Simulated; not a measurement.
# Sm4, PBE: a self-consistent calculation at fixed positions

Program: an electronic-structure code (development build), plane waves with its own PAW datasets. The cell is disordered. It was generated, and needn't be a real material.

## Input

Lengths are in Å, energies in eV and positions fractional. Keys for the starting density, mixing and convergence are left out.

```yaml
crystal:
  lattice:
    - [5.085213, -0.620639, -0.455454]
    - [-0.897676, 5.432439, -0.177109]
    - [-0.761853, 0.287994, 5.182495]
  atoms:
    - { symbol: Sm, position: [0.595902, 0.064677, 0.232036] }
    - { symbol: Sm, position: [0.124701, 0.945841, 0.669061] }
    - { symbol: Sm, position: [0.543692, 0.501351, 0.616748] }
    - { symbol: Sm, position: [0.127185, 0.434326, 0.023454] }
kpoints:
  mp_grid: { grid: [4, 4, 4], shift: [0.0, 0.0, 0.0] }
magnetization:
  spin_polarized: false
scf:
  occupations: { method: fermi_dirac }
  lower_state_search: "off"
hamiltonian:
  pseudopotentials: { kind: paw }
  xc: pbe
basis:
  ecutwfc: 420
```

## Result

- Free energy: -32958.8889 eV per cell, -8239.7222 eV per atom (its zero depends on the PAW datasets)
- Energy extrapolated to zero smearing: -32957.4928 eV per cell
- Valence electrons: 64
- k-points at the start of the run: 36
- Spin: not polarised

Electrons near each atom are the smooth valence density's integral over a sphere (radii in Å: Sm 1.40). The spheres may overlap, only waves up to 11 Å⁻¹ are summed, and the values aren't ionic charges.

| Atom | Electrons |
|---|---|
| Sm 1 | 13.76 |
| Sm 2 | 13.81 |
| Sm 3 | 13.81 |
| Sm 4 | 13.80 |

Long-wave Fourier components of the smooth valence density, as its integral over the cell times exp(-iG·r), in electrons:

| h k l | d, Å | Re | Im |
|---|---|---|---|
| 0 1 0 | 5.292 | -0.71 | -5.79 |
| 0 0 1 | 5.095 | -1.59 | 5.06 |
| 1 0 0 | 4.804 | -4.62 | -7.12 |
| 1 -1 0 | 4.172 | 0.78 | -0.41 |
| 1 0 -1 | 3.993 | 0.77 | -13.0 |
| 0 1 -1 | 3.710 | 2.37 | 0.18 |
| 0 1 1 | 3.632 | -12.8 | -12.5 |
| 1 -1 -1 | 3.571 | -26.8 | -4.67 |
| 1 1 0 | 3.152 | 3.53 | 4.72 |
| 1 0 1 | 3.146 | 16.7 | 1.66 |
| 1 -1 1 | 2.968 | -0.79 | 30.8 |
| 1 1 -1 | 2.906 | -29.9 | -10.1 |
| 0 2 0 | 2.646 | 23.7 | 4.66 |
| 1 -2 0 | 2.644 | -14.3 | -14.7 |

This state isn't known to be the ground state.
